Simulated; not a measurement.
# PBO4Eu2Si4Al4, PBE: a self-consistent calculation at fixed positions

Program: an electronic-structure code (development build), plane waves with its own PAW datasets. The cell is a stack of two films. It was generated, and needn't be a real material.

## Input

Lengths are in Å, energies in eV and positions fractional. Keys for the starting density, mixing and convergence are left out.

```yaml
crystal:
  lattice:
    - [4.086839, -0.053413, 0.059091]
    - [2.003744, -3.773682, 0.062763]
    - [0.246556, -0.168451, 18.310565]
  atoms:
    - { symbol: P, position: [0.269163, 0.935654, 0.171001] }
    - { symbol: B, position: [0.636655, 0.243907, 0.117255] }
    - { symbol: O, position: [0.652057, 0.362518, 0.041641] }
    - { symbol: O, position: [0.358162, 0.133504, 0.111117] }
    - { symbol: O, position: [0.938973, 0.962783, 0.140743] }
    - { symbol: O, position: [0.549133, 0.537211, 0.172673] }
    - { symbol: Eu, position: [0.240672, 0.448619, 0.415554] }
    - { symbol: Eu, position: [0.229858, 0.449083, 0.792735] }
    - { symbol: Si, position: [0.571112, 0.774732, 0.5139] }
    - { symbol: Si, position: [0.560794, 0.782309, 0.890099] }
    - { symbol: Si, position: [0.889048, 0.11097, 0.316387] }
    - { symbol: Si, position: [0.879439, 0.111711, 0.694086] }
    - { symbol: Al, position: [0.556912, 0.788748, 0.273862] }
    - { symbol: Al, position: [0.565055, 0.768518, 0.653215] }
    - { symbol: Al, position: [0.905898, 0.096973, 0.555327] }
    - { symbol: Al, position: [0.900294, 0.101179, 0.930549] }
kpoints:
  mp_grid: { grid: [5, 5, 1], shift: [0.5, 0.0, 0.5] }
magnetization:
  spin_polarized: false
scf:
  occupations: { method: fermi_dirac }
  lower_state_search: "off"
hamiltonian:
  pseudopotentials: { kind: paw }
  xc: pbe
basis:
  ecutwfc: 420
```

## Result

- Free energy: -25395.9528 eV per cell, -1587.2470 eV per atom (its zero depends on the PAW datasets)
- Energy extrapolated to zero smearing: -25395.0758 eV per cell
- Valence electrons: 94
- k-points at the start of the run: 13
- Spin: not polarised

Electrons near each atom are the smooth valence density's integral over a sphere (radii in Å: P 1.39, B 1.15, O 0.95, Eu 1.40, Si 1.40, Al 1.40). The spheres may overlap, only waves up to 11 Å⁻¹ are summed, and the values aren't ionic charges.

| Atom | Electrons |
|---|---|
| P 1 | 9.55 |
| B 2 | 5.60 |
| O 3 | 5.67 |
| O 4 | 6.08 |
| O 5 | 6.30 |
| O 6 | 6.04 |
| Eu 7 | 14.75 |
| Eu 8 | 14.75 |
| Si 9 | 3.46 |
| Si 10 | 3.32 |
| Si 11 | 3.34 |
| Si 12 | 3.46 |
| Al 13 | 2.39 |
| Al 14 | 2.13 |
| Al 15 | 2.14 |
| Al 16 | 1.90 |

Long-wave Fourier components of the smooth valence density, as its integral over the cell times exp(-iG·r), in electrons:

| h k l | d, Å | Re | Im |
|---|---|---|---|
| 0 0 1 | 18.303 | 5.49 | -9.23 |
| 0 0 2 | 9.151 | -6.87 | -1.91 |
| 0 0 3 | 6.101 | -20.9 | -28.1 |
| 0 0 4 | 4.576 | -12.5 | 2.41 |
| 0 1 0 | 3.747 | -13.8 | -11.0 |
| 0 1 1 | 3.683 | 5.56 | -11.0 |
| 0 0 5 | 3.661 | 11.9 | 5.67 |
| 0 1 -1 | 3.658 | 7.11 | 2.89 |
| 1 1 0 | 3.591 | 3.18 | 14.5 |
| 1 0 0 | 3.584 | -6.16 | -14.4 |
| 1 1 1 | 3.546 | 2.86 | -14.1 |
| 1 0 1 | 3.528 | -1.48 | 12.5 |
| 1 0 -1 | 3.507 | -9.59 | 3.03 |
| 1 1 -1 | 3.502 | 12.9 | 2.79 |

This state isn't known to be the ground state.
